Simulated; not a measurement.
# Ru4Ge3Yb4, PBE: a self-consistent calculation at fixed positions

Program: an electronic-structure code (development build), plane waves with its own PAW datasets. The cell is a crystal's, with a point defect. It was generated, and needn't be a real material.

## Input

Lengths are in Å, energies in eV and positions fractional. Keys for the starting density, mixing and convergence are left out.

```yaml
crystal:
  lattice:
    - [6.780504, 0.065887, 0.143126]
    - [0.04084, 4.219604, 0.015472]
    - [0.152167, 0.026538, 7.553058]
  atoms:
    - { symbol: Ru, position: [0.142519, 0.315919, 0.570525] }
    - { symbol: Ru, position: [0.324724, 0.713544, 0.066486] }
    - { symbol: Ru, position: [0.694407, 0.243922, 0.946185] }
    - { symbol: Ru, position: [0.846685, 0.760649, 0.441246] }
    - { symbol: Ge, position: [0.679117, 0.732155, 0.108808] }
    - { symbol: Ge, position: [0.290623, 0.212484, 0.885193] }
    - { symbol: Ge, position: [0.195348, 0.719094, 0.382955] }
    - { symbol: Yb, position: [0.491394, 0.247413, 0.310987] }
    - { symbol: Yb, position: [0.032136, 0.756476, 0.833335] }
    - { symbol: Yb, position: [0.976941, 0.260442, 0.20821] }
    - { symbol: Yb, position: [0.49241, 0.72315, 0.692163] }
kpoints:
  mp_grid: { grid: [3, 4, 3], shift: [0.5, 0.5, 0.0] }
magnetization:
  spin_polarized: false
scf:
  occupations: { method: fermi_dirac }
  lower_state_search: "off"
hamiltonian:
  pseudopotentials: { kind: paw }
  xc: pbe
basis:
  ecutwfc: 420
```

## Result

- Free energy: -91581.3263 eV per cell, -8325.5751 eV per atom (its zero depends on the PAW datasets)
- Energy extrapolated to zero smearing: -91581.0049 eV per cell
- Valence electrons: 202
- k-points at the start of the run: 18
- Spin: not polarised

Electrons near each atom are the smooth valence density's integral over a sphere (radii in Å: Ru 1.40, Ge 1.40, Yb 1.40). The spheres may overlap, only waves up to 11 Å⁻¹ are summed, and the values aren't ionic charges.

| Atom | Electrons |
|---|---|
| Ru 1 | 15.24 |
| Ru 2 | 15.40 |
| Ru 3 | 15.16 |
| Ru 4 | 15.06 |
| Ge 5 | 13.39 |
| Ge 6 | 13.29 |
| Ge 7 | 13.57 |
| Yb 8 | 22.14 |
| Yb 9 | 22.23 |
| Yb 10 | 22.22 |
| Yb 11 | 22.09 |

Long-wave Fourier components of the smooth valence density, as its integral over the cell times exp(-iG·r), in electrons:

| h k l | d, Å | Re | Im |
|---|---|---|---|
| 0 0 1 | 7.548 | 11.2 | -10.6 |
| 1 0 0 | 6.775 | 0.80 | -15.1 |
| 1 0 1 | 5.148 | 9.31 | 5.67 |
| 1 0 -1 | 4.942 | -16.1 | 9.69 |
| 0 1 0 | 4.219 | -10.8 | 11.8 |
| 0 0 2 | 3.774 | -15.1 | 15.7 |
| 0 1 1 | 3.693 | -24.6 | -2.88 |
| 0 1 -1 | 3.672 | 34.7 | -5.69 |
| 1 1 0 | 3.613 | -0.37 | 5.67 |
| 1 -1 0 | 3.551 | 0.52 | 4.52 |
| 2 0 0 | 3.388 | 23.6 | -6.37 |
| 1 0 2 | 3.356 | 11.3 | 14.3 |
| 1 1 1 | 3.294 | 17.9 | -9.23 |
| 1 0 -2 | 3.241 | -3.76 | -7.88 |

This state isn't known to be the ground state.
